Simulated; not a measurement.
# Rh8B4, r2SCAN: a self-consistent calculation at fixed positions

Program: an electronic-structure code (development build), plane waves with its own PAW datasets. The cell is strained, with displaced atoms. It was generated, and needn't be a real material.

## Input

Lengths are in Å, energies in eV and positions fractional. Keys for the starting density, mixing and convergence are left out.

```yaml
crystal:
  lattice:
    - [5.235901, -0.105451, -0.025404]
    - [-0.077435, 4.016688, 0.029994]
    - [-0.034872, 0.056069, 7.131523]
  atoms:
    - { symbol: Rh, position: [0.164021, 0.242086, 0.568483] }
    - { symbol: Rh, position: [0.340636, 0.769831, 0.07366] }
    - { symbol: Rh, position: [0.675584, 0.212856, 0.93092] }
    - { symbol: Rh, position: [0.837264, 0.730223, 0.433487] }
    - { symbol: Rh, position: [0.026068, 0.239434, 0.179371] }
    - { symbol: Rh, position: [0.482133, 0.746289, 0.688102] }
    - { symbol: Rh, position: [0.5075, 0.243948, 0.298509] }
    - { symbol: Rh, position: [0.966259, 0.709024, 0.802718] }
    - { symbol: B, position: [0.705299, 0.244755, 0.611728] }
    - { symbol: B, position: [0.784084, 0.683384, 0.110893] }
    - { symbol: B, position: [0.231813, 0.215118, 0.886949] }
    - { symbol: B, position: [0.248262, 0.737738, 0.388978] }
kpoints:
  mp_grid: { grid: [4, 5, 3], shift: [0.5, 0.0, 0.5] }
magnetization:
  spin_polarized: false
scf:
  occupations: { method: fermi_dirac }
  lower_state_search: "off"
hamiltonian:
  pseudopotentials: { kind: paw }
  xc: r2scan
basis:
  ecutwfc: 500
```

## Result

- Free energy: -51947.9505 eV per cell, -4328.9959 eV per atom (its zero depends on the PAW datasets)
- Energy extrapolated to zero smearing: -51947.7907 eV per cell
- Valence electrons: 148
- k-points at the start of the run: 30
- Spin: not polarised

Electrons near each atom are the smooth valence density's integral over a sphere (radii in Å: Rh 1.40, B 1.15). The spheres may overlap, only waves up to 11 Å⁻¹ are summed, and the values aren't ionic charges.

| Atom | Electrons |
|---|---|
| Rh 1 | 16.36 |
| Rh 2 | 16.40 |
| Rh 3 | 16.45 |
| Rh 4 | 16.40 |
| Rh 5 | 16.37 |
| Rh 6 | 16.32 |
| Rh 7 | 16.30 |
| Rh 8 | 16.31 |
| B 9 | 2.54 |
| B 10 | 2.58 |
| B 11 | 2.54 |
| B 12 | 2.60 |

Long-wave Fourier components of the smooth valence density, as the integral over the cell of the density times exp(-iG·r), in electrons:

| h k l | d, Å | Re | Im |
|---|---|---|---|
| 0 0 1 | 7.131 | 0.83 | 0.02 |
| 1 0 0 | 5.233 | 0.39 | 0.29 |
| 1 0 -1 | 4.237 | -1.43 | 0.04 |
| 1 0 1 | 4.200 | -7.88 | 2.28 |
| 0 1 0 | 4.014 | 0.96 | -0.34 |
| 0 0 2 | 3.565 | -3.51 | -4.15 |
| 0 1 1 | 3.521 | -16.4 | -4.50 |
| 0 1 -1 | 3.476 | 23.9 | -0.14 |
| 1 -1 0 | 3.247 | -2.57 | -1.08 |
| 1 1 0 | 3.126 | -6.82 | -2.78 |
| 1 -1 -1 | 2.975 | -26.5 | 4.97 |
| 1 0 -2 | 2.959 | 29.0 | -0.08 |
| 1 -1 1 | 2.935 | -30.8 | 1.00 |
| 1 0 2 | 2.934 | -24.5 | 1.37 |

This state isn't known to be the ground state.
